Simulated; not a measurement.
# Ho2O2Cl2, PBE: a self-consistent calculation at fixed positions

Program: an electronic-structure code (development build), plane waves with its own PAW datasets. The cell is strained, with displaced atoms. It was generated, and needn't be a real material.

## Input

Lengths are in Å, energies in eV and positions fractional. Keys for the starting density, mixing and convergence are left out.

```yaml
crystal:
  lattice:
    - [3.880052, -0.031891, -0.05239]
    - [-0.031891, 3.871119, 0.005664]
    - [-0.088847, 0.009606, 6.784645]
  atoms:
    - { symbol: Ho, position: [0.004867, 0.473411, 0.166551] }
    - { symbol: Ho, position: [0.501948, 0.985906, 0.831866] }
    - { symbol: O, position: [0.017784, 0.008751, 0.998468] }
    - { symbol: O, position: [0.525457, 0.500608, 0.997289] }
    - { symbol: Cl, position: [0.002993, 0.534427, 0.635287] }
    - { symbol: Cl, position: [0.507912, 0.000176, 0.382927] }
kpoints:
  mp_grid: { grid: [5, 5, 3], shift: [0.0, 0.5, 0.5] }
magnetization:
  spin_polarized: false
scf:
  occupations: { method: fermi_dirac, width: 0.0476 }
  lower_state_search: "off"
hamiltonian:
  pseudopotentials: { kind: paw }
  xc: pbe
basis:
  ecutwfc: 420
```

## Result

- Free energy: -25938.2225 eV per cell, -4323.0371 eV per atom (its zero depends on the PAW datasets)
- Energy extrapolated to zero smearing: -25938.0339 eV per cell
- Valence electrons: 68
- k-points at the start of the run: 38
- Spin: not polarised

Electrons near each atom are the smooth valence density's integral over a sphere (radii in Å: Ho 1.40, O 0.95, Cl 1.28). The spheres may overlap, only waves up to 11 Å⁻¹ are summed, and the values aren't ionic charges.

| Atom | Electrons |
|---|---|
| Ho 1 | 19.02 |
| Ho 2 | 19.02 |
| O 3 | 5.71 |
| O 4 | 5.71 |
| Cl 5 | 6.25 |
| Cl 6 | 6.23 |

Long-wave Fourier components of the smooth valence density, as its integral over the cell times exp(-iG·r), in electrons:

| h k l | d, Å | Re | Im |
|---|---|---|---|
| 0 0 1 | 6.783 | 21.5 | 0.75 |
| 1 0 0 | 3.879 | 0.03 | 0.10 |
| 0 1 0 | 3.871 | 0.26 | -0.48 |
| 1 0 -1 | 3.406 | 0.85 | 19.5 |
| 0 0 2 | 3.391 | -5.17 | 0.12 |
| 0 1 1 | 3.365 | -4.35 | 17.8 |
| 0 1 -1 | 3.358 | 3.42 | -20.6 |
| 1 0 1 | 3.329 | 0.12 | -19.3 |
| 1 -1 0 | 2.763 | -22.8 | 2.42 |
| 1 1 0 | 2.718 | -22.7 | -3.21 |
| 1 0 -2 | 2.587 | 0.26 | 26.8 |
| 1 -1 -1 | 2.577 | -1.51 | 1.48 |
| 0 1 2 | 2.554 | -1.70 | 25.9 |
| 0 1 -2 | 2.548 | 2.38 | -25.5 |

This state isn't known to be the ground state.
